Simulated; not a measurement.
# PrSi2Rh2, r2SCAN: a self-consistent calculation at fixed positions

Program: an electronic-structure code (development build), plane waves with its own PAW datasets. The cell is a known structure type with other elements put in, at an estimated volume. It was generated, and needn't be a real material.

## Input

Lengths are in Å, energies in eV and positions fractional. Keys for the starting density, mixing and convergence are left out.

```yaml
crystal:
  lattice:
    - [0.0, 4.14589527, 0.0]
    - [4.14589527, 0.0, 0.0]
    - [2.07294763, 2.07294763, -5.10137457]
  atoms:
    - { symbol: Pr, position: [0.0, 0.0, 0.0] }
    - { symbol: Si, position: [0.375, 0.375, 0.25] }
    - { symbol: Si, position: [0.625, 0.625, 0.75] }
    - { symbol: Rh, position: [0.75, 0.25, 0.5] }
    - { symbol: Rh, position: [0.25, 0.75, 0.5] }
kpoints:
  mp_grid: { grid: [5, 5, 4], shift: [0.0, 0.0, 0.0] }
magnetization:
  spin_polarized: true
scf:
  occupations: { method: fermi_dirac }
hamiltonian:
  pseudopotentials: { kind: paw }
  xc: r2scan
basis:
  ecutwfc: 500
```

## Result

- Free energy: -21063.1028 eV per cell, -4212.6206 eV per atom (its zero depends on the PAW datasets)
- Energy extrapolated to zero smearing: -21063.0508 eV per cell
- Valence electrons: 55
- k-points at the start of the run: 33
- Spin: collinear
- Total spin moment of the cell: about 2.4 μB

Electrons near each atom are the smooth valence density's integral over a sphere (radii in Å: Pr 1.40, Si 1.40, Rh 1.40). The spheres may overlap, only waves up to 11 Å⁻¹ are summed, and the values aren't ionic charges. The spin moments are the program's own, from other spheres that don't overlap.

| Atom | Electrons | Spin moment, μB |
|---|---|---|
| Pr 1 | 10.42 | 2.19 |
| Si 2 | 3.73 | 0.00 |
| Si 3 | 3.73 | 0.00 |
| Rh 4 | 16.49 | 0.01 |
| Rh 5 | 16.49 | 0.01 |

Long-wave Fourier components of the smooth valence density, as its integral over the cell times exp(-iG·r), in electrons:

| h k l | d, Å | Re | Im |
|---|---|---|---|
| 0 0 1 | 5.101 | -19.4 | 0.00 |
| 0 1 1 | 3.841 | 4.91 | 0.00 |
| 1 0 1 | 3.841 | 4.91 | 0.00 |
| 0 1 0 | 3.841 | 4.90 | 0.00 |
| 1 0 0 | 3.841 | 4.90 | 0.00 |
| 1 -1 0 | 2.932 | -13.7 | 0.00 |
| 1 1 1 | 2.932 | -13.7 | 0.00 |
| 0 1 2 | 2.629 | 5.50 | 0.00 |
| 1 0 2 | 2.629 | 5.50 | 0.00 |
| 0 1 -1 | 2.629 | 5.50 | 0.00 |
| 1 0 -1 | 2.629 | 5.50 | 0.00 |
| 0 0 2 | 2.551 | 21.3 | 0.00 |
| 1 1 0 | 2.542 | 22.5 | 0.00 |
| 1 1 2 | 2.542 | 22.5 | 0.00 |

This state isn't known to be the ground state. An open f shell has many self-consistent states, and a run often ends in a higher one.
